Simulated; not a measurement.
# Br2K2F8, a composed functional: a self-consistent calculation at fixed positions

Program: an electronic-structure code (development build), plane waves with its own PAW datasets. The cell matches entry 1549359 of the Crystallography Open Database, at 1.003 times its volume per atom.

## Input

Lengths are in Å, energies in eV and positions fractional. Keys for the starting density, mixing and convergence are left out.

```yaml
crystal:
  lattice:
    - [0.0, 6.106134, 0.0]
    - [6.106134, 0.0, 0.0]
    - [3.053067, 3.053067, -5.531097]
  atoms:
    - { symbol: Br, position: [0.5, 0.0, 0.0] }
    - { symbol: Br, position: [0.0, 0.5, 0.0] }
    - { symbol: K, position: [0.75, 0.75, 0.5] }
    - { symbol: K, position: [0.25, 0.25, 0.5] }
    - { symbol: F, position: [0.53397, 0.03397, 0.24222] }
    - { symbol: F, position: [0.03397, 0.22381, 0.24222] }
    - { symbol: F, position: [0.22381, 0.72381, 0.24222] }
    - { symbol: F, position: [0.72381, 0.53397, 0.24222] }
    - { symbol: F, position: [0.96603, 0.77619, 0.75778] }
    - { symbol: F, position: [0.46603, 0.96603, 0.75778] }
    - { symbol: F, position: [0.27619, 0.46603, 0.75778] }
    - { symbol: F, position: [0.77619, 0.27619, 0.75778] }
kpoints:
  mp_grid: { grid: [4, 4, 3], shift: [0.0, 0.0, 0.0] }
magnetization:
  spin_polarized: false
scf:
  occupations: { method: fermi_dirac }
  lower_state_search: "off"
hamiltonian:
  pseudopotentials: { kind: paw }
  xc: { exchange: r2scan, correlation: pbe }
basis:
  ecutwfc: 500
```

## Result

- Free energy: -15145.2611 eV per cell, -1262.1051 eV per atom (its zero depends on the PAW datasets)
- Energy extrapolated to zero smearing: -15145.2611 eV per cell
- Valence electrons: 88
- k-points at the start of the run: 17
- Spin: not polarised

Electrons near each atom are the smooth valence density's integral over a sphere (radii in Å: Br 1.40, K 1.40, F 0.96). The spheres may overlap, only waves up to 11 Å⁻¹ are summed, and the values aren't ionic charges.

| Atom | Electrons |
|---|---|
| Br 1 | 6.67 |
| Br 2 | 6.67 |
| K 3 | 7.84 |
| K 4 | 7.84 |
| F 5 | 6.73 |
| F 6 | 6.73 |
| F 7 | 6.73 |
| F 8 | 6.73 |
| F 9 | 6.73 |
| F 10 | 6.73 |
| F 11 | 6.73 |
| F 12 | 6.73 |

Long-wave Fourier components of the smooth valence density, as its integral over the cell times exp(-iG·r), in electrons:

| h k l | d, Å | Re | Im |
|---|---|---|---|
| 0 0 1 | 5.531 | -1.89 | 0.00 |
| 1 1 1 | 4.318 | -11.1 | 0.00 |
| 1 -1 0 | 4.318 | -11.1 | 0.00 |
| 1 1 0 | 3.404 | -18.2 | 0.00 |
| 1 1 2 | 3.404 | -18.2 | 0.00 |
| 1 -1 1 | 3.404 | -18.2 | 0.00 |
| 1 -1 -1 | 3.404 | -18.2 | 0.00 |
| 0 2 1 | 3.053 | -0.94 | 0.00 |
| 2 0 1 | 3.053 | -0.94 | 0.00 |
| 0 0 2 | 2.765 | -27.7 | 0.00 |
| 0 2 0 | 2.673 | -6.03 | 0.00 |
| 0 2 2 | 2.673 | -6.03 | 0.00 |
| 2 0 0 | 2.673 | -6.03 | 0.00 |
| 2 0 2 | 2.673 | -6.03 | 0.00 |

This state isn't known to be the ground state.
